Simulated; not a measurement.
# Ag3Ce3Al3, PBE: a self-consistent calculation at fixed positions

Program: an electronic-structure code (development build), plane waves with its own PAW datasets. The cell is a known structure type with other elements put in, then strained and with its atoms displaced. It was generated, and needn't be a real material.

## Input

Lengths are in Å, energies in eV and positions fractional. Keys for the starting density, mixing and convergence are left out.

```yaml
crystal:
  lattice:
    - [3.664394, 6.362959, 0.012567]
    - [-3.508222, 6.272794, -0.024745]
    - [0.022059, -0.004157, 4.410027]
  atoms:
    - { symbol: Ag, position: [0.320008, 0.323473, 0.491883] }
    - { symbol: Ag, position: [0.658397, 0.670028, 0.525145] }
    - { symbol: Ag, position: [0.990331, 0.991912, 0.002496] }
    - { symbol: Ce, position: [0.578853, 0.415347, 0.986158] }
    - { symbol: Ce, position: [0.414964, 0.0027, 0.007072] }
    - { symbol: Ce, position: [0.001079, 0.593649, 0.001087] }
    - { symbol: Al, position: [0.248967, 0.755046, 0.491852] }
    - { symbol: Al, position: [0.756996, 0.989959, 0.50606] }
    - { symbol: Al, position: [0.006777, 0.239954, 0.506702] }
kpoints:
  mp_grid: { grid: [3, 3, 4], shift: [0.5, 0.5, 0.5] }
magnetization:
  spin_polarized: false
scf:
  occupations: { method: fermi_dirac }
  lower_state_search: "off"
hamiltonian:
  pseudopotentials: { kind: paw }
  xc: pbe
basis:
  ecutwfc: 420
```

## Result

- Free energy: -44113.3791 eV per cell, -4901.4866 eV per atom (its zero depends on the PAW datasets)
- Energy extrapolated to zero smearing: -44113.0083 eV per cell
- Valence electrons: 102
- k-points at the start of the run: 18
- Spin: not polarised

Electrons near each atom are the smooth valence density's integral over a sphere (radii in Å: Ag 1.40, Ce 1.40, Al 1.40). The spheres may overlap, only waves up to 11 Å⁻¹ are summed, and the values aren't ionic charges.

| Atom | Electrons |
|---|---|
| Ag 1 | 18.27 |
| Ag 2 | 18.25 |
| Ag 3 | 18.24 |
| Ce 4 | 9.34 |
| Ce 5 | 9.37 |
| Ce 6 | 9.37 |
| Al 7 | 2.01 |
| Al 8 | 2.02 |
| Al 9 | 2.00 |

Long-wave Fourier components of the smooth valence density, as the integral over the cell of the density times exp(-iG·r), in electrons:

| h k l | d, Å | Re | Im |
|---|---|---|---|
| 1 1 0 | 6.316 | -6.18 | 1.17 |
| 1 0 0 | 6.304 | -4.27 | -0.57 |
| 0 1 0 | 6.170 | -2.96 | 0.98 |
| 0 0 1 | 4.410 | 2.57 | 1.73 |
| 2 1 0 | 3.671 | 33.7 | 16.4 |
| 1 0 1 | 3.627 | 19.5 | 0.35 |
| 1 1 -1 | 3.619 | 22.0 | 3.55 |
| 1 1 1 | 3.612 | 26.9 | 3.36 |
| 0 1 -1 | 3.605 | 24.3 | 2.89 |
| 1 0 -1 | 3.600 | 25.4 | 3.08 |
| 1 2 0 | 3.592 | 32.9 | -4.39 |
| 1 -1 0 | 3.585 | 34.6 | -8.12 |
| 0 1 1 | 3.571 | 19.8 | -0.36 |
| 2 2 0 | 3.158 | 11.1 | 1.01 |

This state isn't known to be the ground state. Spin polarisation was switched off, and a magnetic state may lie much lower.
